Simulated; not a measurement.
# Dy4Pb2Os4, PBE: a self-consistent calculation at fixed positions

Program: an electronic-structure code (development build), plane waves with its own PAW datasets. The cell is a known structure type with other elements put in, then strained and with its atoms displaced. It was generated, and needn't be a real material.

## Input

Lengths are in Å, energies in eV and positions fractional. Keys for the starting density, mixing and convergence are left out.

```yaml
crystal:
  lattice:
    - [7.515075, -0.034736, 0.019687]
    - [-0.034736, 7.558719, -0.028769]
    - [0.009289, -0.013575, 3.516868]
  atoms:
    - { symbol: Dy, position: [0.180656, 0.649887, 0.49551], spin: 5.0 }
    - { symbol: Dy, position: [0.321508, 0.162203, 0.467834], spin: -5.0 }
    - { symbol: Dy, position: [0.838223, 0.332082, 0.495167], spin: 5.0 }
    - { symbol: Dy, position: [0.658648, 0.820787, 0.526197], spin: -5.0 }
    - { symbol: Pb, position: [0.99994, 0.985444, 0.012623], spin: 0.0 }
    - { symbol: Pb, position: [0.504682, 0.508203, 0.986425], spin: 0.0 }
    - { symbol: Os, position: [0.359594, 0.880287, 0.004183], spin: 2.0 }
    - { symbol: Os, position: [0.133358, 0.380225, 0.031075], spin: -2.0 }
    - { symbol: Os, position: [0.613445, 0.133383, 0.995693], spin: 2.0 }
    - { symbol: Os, position: [0.877933, 0.62909, 0.979125], spin: -2.0 }
kpoints:
  mp_grid: { grid: [3, 3, 5], shift: [0.5, 0.0, 0.0] }
magnetization:
  spin_polarized: true
scf:
  occupations: { method: cold, width: 0.255 }
hamiltonian:
  pseudopotentials: { kind: paw }
  xc: pbe
basis:
  ecutwfc: 420
```

## Result

- Free energy: -111770.0104 eV per cell, -11177.0010 eV per atom (its zero depends on the PAW datasets)
- Energy extrapolated to zero smearing: -111769.9984 eV per cell
- Valence electrons: 172
- k-points at the start of the run: 23
- Spin: collinear
- Total spin moment of the cell: about -0.1 μB

Electrons near each atom are the smooth valence density's integral over a sphere (radii in Å: Dy 1.40, Pb 1.40, Os 1.40). The spheres may overlap, only waves up to 11 Å⁻¹ are summed, and the values aren't ionic charges. The spin moments are the program's own, from other spheres that don't overlap.

| Atom | Electrons | Spin moment, μB |
|---|---|---|
| Dy 1 | 18.21 | 4.81 |
| Dy 2 | 18.18 | -4.81 |
| Dy 3 | 18.08 | 4.82 |
| Dy 4 | 18.08 | -4.80 |
| Pb 5 | 12.18 | 0.00 |
| Pb 6 | 12.21 | 0.00 |
| Os 7 | 15.00 | -0.12 |
| Os 8 | 15.05 | 0.09 |
| Os 9 | 14.88 | -0.10 |
| Os 10 | 14.96 | 0.05 |

Long-wave Fourier components of the smooth valence density, as its integral over the cell times exp(-iG·r), in electrons:

| h k l | d, Å | Re | Im |
|---|---|---|---|
| 0 1 0 | 7.558 | -2.66 | 1.32 |
| 1 0 0 | 7.515 | -0.57 | -4.22 |
| 1 -1 0 | 5.354 | -19.2 | -0.13 |
| 1 1 0 | 5.305 | -20.9 | -2.04 |
| 0 2 0 | 3.779 | -9.79 | -2.31 |
| 2 0 0 | 3.757 | -13.9 | -0.56 |
| 0 0 1 | 3.517 | 3.75 | -1.97 |
| 1 -2 0 | 3.389 | 14.6 | -9.03 |
| 2 -1 0 | 3.377 | -9.22 | 1.75 |
| 1 2 0 | 3.364 | -10.0 | -2.40 |
| 2 1 0 | 3.352 | 12.0 | 1.92 |
| 0 1 -1 | 3.198 | 7.96 | 1.94 |
| 1 0 1 | 3.192 | -6.90 | -1.94 |
| 0 1 1 | 3.179 | -4.21 | 0.23 |

This state isn't known to be the ground state. An open f shell has many self-consistent states, and a run often ends in a higher one.
